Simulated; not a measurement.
# Mn2Cr2F10, a composed functional: a self-consistent calculation at fixed positions

Program: an electronic-structure code (development build), plane waves with its own PAW datasets. The cell matches entry 1000158 of the Crystallography Open Database, at 1.017 times its volume per atom.

## Input

Lengths are in Å, energies in eV and positions fractional. Keys for the starting density, mixing and convergence are left out.

```yaml
crystal:
  lattice:
    - [4.31685375, 3.16297775, 0.0]
    - [4.31685375, -3.16297775, 0.0]
    - [3.19058027, 0.0, -6.70122915]
  atoms:
    - { symbol: Mn, position: [0.5333, 0.4667, 0.75] }
    - { symbol: Mn, position: [0.4667, 0.5333, 0.25] }
    - { symbol: Cr, position: [0.0, 0.0, 0.0] }
    - { symbol: Cr, position: [0.0, 0.0, 0.5] }
    - { symbol: F, position: [0.9203, 0.0797, 0.75] }
    - { symbol: F, position: [0.0797, 0.9203, 0.25] }
    - { symbol: F, position: [0.718, 0.313, 0.0334] }
    - { symbol: F, position: [0.687, 0.282, 0.4666] }
    - { symbol: F, position: [0.282, 0.687, 0.9666] }
    - { symbol: F, position: [0.313, 0.718, 0.5334] }
    - { symbol: F, position: [0.7273, 0.7933, 0.1235] }
    - { symbol: F, position: [0.2067, 0.2727, 0.3765] }
    - { symbol: F, position: [0.2727, 0.2067, 0.8765] }
    - { symbol: F, position: [0.7933, 0.7273, 0.6235] }
kpoints:
  mp_grid: { grid: [4, 4, 3], shift: [0.5, 0.5, 0.5] }
magnetization:
  spin_polarized: true
scf:
  occupations: { method: gaussian, width: 0.1354 }
hamiltonian:
  pseudopotentials: { kind: paw }
  xc: { exchange: { slater: 0.3, b88: 0.7 }, correlation: lyp }
basis:
  ecutwfc: 420
```

## Result

- Free energy: -22514.9633 eV per cell, -1608.2117 eV per atom (its zero depends on the PAW datasets)
- Energy extrapolated to zero smearing: -22514.9633 eV per cell
- Valence electrons: 128
- k-points at the start of the run: 24 (the crystal's symmetry wasn't imposed)
- Spin: collinear
- Total spin moment of the cell: about 0.0 μB

Electrons near each atom are the smooth valence density's integral over a sphere (radii in Å: Mn 1.40, Cr 1.40, F 0.96). The spheres may overlap, only waves up to 11 Å⁻¹ are summed, and the values aren't ionic charges. The spin moments are the program's own, from other spheres that don't overlap.

| Atom | Electrons | Spin moment, μB |
|---|---|---|
| Mn 1 | 13.98 | -4.05 |
| Mn 2 | 13.98 | 4.05 |
| Cr 3 | 14.35 | -2.31 |
| Cr 4 | 14.35 | 2.31 |
| F 5 | 6.75 | -0.01 |
| F 6 | 6.75 | 0.01 |
| F 7 | 6.72 | -0.01 |
| F 8 | 6.72 | 0.03 |
| F 9 | 6.72 | -0.03 |
| F 10 | 6.72 | 0.01 |
| F 11 | 6.73 | 0.01 |
| F 12 | 6.73 | 0.07 |
| F 13 | 6.73 | -0.07 |
| F 14 | 6.73 | -0.01 |

Long-wave Fourier components of the smooth valence density, as its integral over the cell times exp(-iG·r), in electrons:

| h k l | d, Å | Re | Im |
|---|---|---|---|
| 0 1 0 | 4.912 | 3.79 | 0.00 |
| 1 0 0 | 4.912 | 3.79 | 0.00 |
| 0 1 1 | 4.600 | 7.31 | 0.00 |
| 1 0 1 | 4.600 | -7.31 | 0.00 |
| 1 1 0 | 3.898 | 55.8 | 0.00 |
| 0 1 -1 | 3.532 | -4.04 | 0.00 |
| 1 0 -1 | 3.532 | 4.04 | 0.00 |
| 1 1 2 | 3.351 | 7.81 | 0.00 |
| 0 0 2 | 3.351 | 7.91 | 0.00 |
| 0 1 2 | 3.201 | 46.4 | 0.00 |
| 1 0 2 | 3.201 | 46.4 | 0.00 |
| 1 -1 0 | 3.163 | 46.3 | 0.00 |
| 1 -1 1 | 2.860 | 2.68 | 0.00 |
| 1 -1 -1 | 2.860 | -2.68 | 0.00 |

This state isn't known to be the ground state.
